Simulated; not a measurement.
# O2HgK2, PBE: a self-consistent calculation at fixed positions

Program: an electronic-structure code (development build), plane waves with its own PAW datasets. The cell is a known structure type with other elements put in, at an estimated volume. It was generated, and needn't be a real material.

## Input

Lengths are in Å, energies in eV and positions fractional. Keys for the starting density, mixing and convergence are left out.

```yaml
crystal:
  lattice:
    - [0.0, 4.192533, 0.0]
    - [4.192533, 0.0, 0.0]
    - [2.096266, 2.096266, -6.992373]
  atoms:
    - { symbol: O, position: [0.136, 0.136, 0.728] }
    - { symbol: O, position: [0.864, 0.864, 0.272] }
    - { symbol: Hg, position: [0.0, 0.0, 0.0] }
    - { symbol: K, position: [0.343, 0.343, 0.314] }
    - { symbol: K, position: [0.657, 0.657, 0.686] }
kpoints:
  mp_grid: { grid: [5, 5, 3], shift: [0.0, 0.0, 0.0] }
magnetization:
  spin_polarized: false
scf:
  occupations: { method: fermi_dirac }
  lower_state_search: "off"
hamiltonian:
  pseudopotentials: { kind: paw }
  xc: pbe
basis:
  ecutwfc: 420
```

## Result

- Free energy: -18024.0866 eV per cell, -3604.8173 eV per atom (its zero depends on the PAW datasets)
- Energy extrapolated to zero smearing: -18024.0866 eV per cell
- Valence electrons: 50
- k-points at the start of the run: 24
- Spin: not polarised

Electrons near each atom are the smooth valence density's integral over a sphere (radii in Å: O 0.95, Hg 1.40, K 1.40). The spheres may overlap, only waves up to 11 Å⁻¹ are summed, and the values aren't ionic charges.

| Atom | Electrons |
|---|---|
| O 1 | 5.61 |
| O 2 | 5.61 |
| Hg 3 | 19.08 |
| K 4 | 7.82 |
| K 5 | 7.82 |

Long-wave Fourier components of the smooth valence density, as its integral over the cell times exp(-iG·r), in electrons:

| h k l | d, Å | Re | Im |
|---|---|---|---|
| 0 0 1 | 6.992 | 10.3 | 0.00 |
| 0 1 0 | 4.016 | 15.1 | 0.00 |
| 0 1 1 | 4.016 | 15.1 | 0.00 |
| 1 0 0 | 4.016 | 15.1 | 0.00 |
| 1 0 1 | 4.016 | 15.1 | 0.00 |
| 0 0 2 | 3.496 | -3.81 | 0.00 |
| 0 1 2 | 3.117 | 15.3 | 0.00 |
| 0 1 -1 | 3.117 | 15.3 | 0.00 |
| 1 0 2 | 3.117 | 15.3 | 0.00 |
| 1 0 -1 | 3.117 | 15.3 | 0.00 |
| 1 1 1 | 2.965 | 31.2 | 0.00 |
| 1 -1 0 | 2.965 | 31.2 | 0.00 |
| 1 1 2 | 2.729 | 6.58 | 0.00 |
| 1 -1 1 | 2.729 | 6.58 | 0.00 |

This state isn't known to be the ground state.
